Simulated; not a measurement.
# Y2Ni2, PBE: a self-consistent calculation at fixed positions

Program: an electronic-structure code (development build), plane waves with its own PAW datasets. The cell is a known structure type with other elements put in, at an estimated volume, with no exact symmetry. It was generated, and needn't be a real material.

## Input

Lengths are in Å, energies in eV and positions fractional. Keys for the starting density, mixing and convergence are left out.

```yaml
crystal:
  lattice:
    - [6.734914, -0.053476, 0.04596]
    - [-0.026738, 3.415311, 0.011572]
    - [0.02298, 0.011572, 3.362186]
  atoms:
    - { symbol: "Y", position: [0.25888, 0.497692, 0.519987] }
    - { symbol: Ni, position: [0.4729205, 0.001467, 0.03777], spin: 1.53, spin_axis: [0.05018, -0.73062, 0.68094] }
    - { symbol: "Y", position: [0.75888, 0.497692, 0.519987] }
    - { symbol: Ni, position: [0.9729205, 0.001467, 0.03777], spin: 1.53, spin_axis: [0.99123, -0.04701, -0.12348] }
kpoints:
  mp_grid: { grid: [3, 5, 5], shift: [0.5, 0.0, 0.0] }
magnetization:
  noncollinear: true
  spin_orbit: false
scf:
  occupations: { method: fermi_dirac }
hamiltonian:
  pseudopotentials: { kind: paw }
  xc: pbe
basis:
  ecutwfc: 420
```

## Result

The moments were held by a constraint that the input above leaves out: spin_locking {"lock_directions": true}.

- Free energy: -19378.0652 eV per cell, -4844.5163 eV per atom (its zero depends on the PAW datasets)
- Energy extrapolated to zero smearing: -19377.9942 eV per cell
- Valence electrons: 58
- k-points at the start of the run: 38
- Spin: spinor wavefunctions, with every site's spin moment under 0.01 μB

Electrons near each atom are the smooth valence density's integral over a sphere (radii in Å: Y 1.40, Ni 1.38). The spheres may overlap, only waves up to 11 Å⁻¹ are summed, and the values aren't ionic charges.

| Atom | Electrons |
|---|---|
| Y 1 | 8.98 |
| Ni 2 | 17.55 |
| Y 3 | 8.98 |
| Ni 4 | 17.55 |

Long-wave Fourier components of the smooth valence density, as its integral over the cell times exp(-iG·r), in electrons:

| h k l | d, Å | Re | Im |
|---|---|---|---|
| 0 1 0 | 3.415 | 16.9 | -0.44 |
| 2 0 0 | 3.367 | 15.3 | 11.0 |
| 0 0 1 | 3.362 | 16.2 | -5.30 |
| 2 -1 0 | 2.417 | 30.4 | 7.27 |
| 0 1 1 | 2.404 | 31.0 | -6.72 |
| 2 0 1 | 2.396 | 31.4 | 0.65 |
| 0 1 -1 | 2.387 | 30.9 | 6.49 |
| 2 1 0 | 2.379 | 30.2 | 7.02 |
| 2 0 -1 | 2.363 | 27.5 | 13.1 |
| 2 -1 1 | 1.967 | 15.0 | 3.69 |
| 2 -1 -1 | 1.958 | 11.5 | 11.3 |
| 2 1 1 | 1.955 | 14.9 | 3.13 |
| 2 1 -1 | 1.929 | 11.6 | 10.7 |
| 0 2 0 | 1.708 | 21.9 | -0.23 |
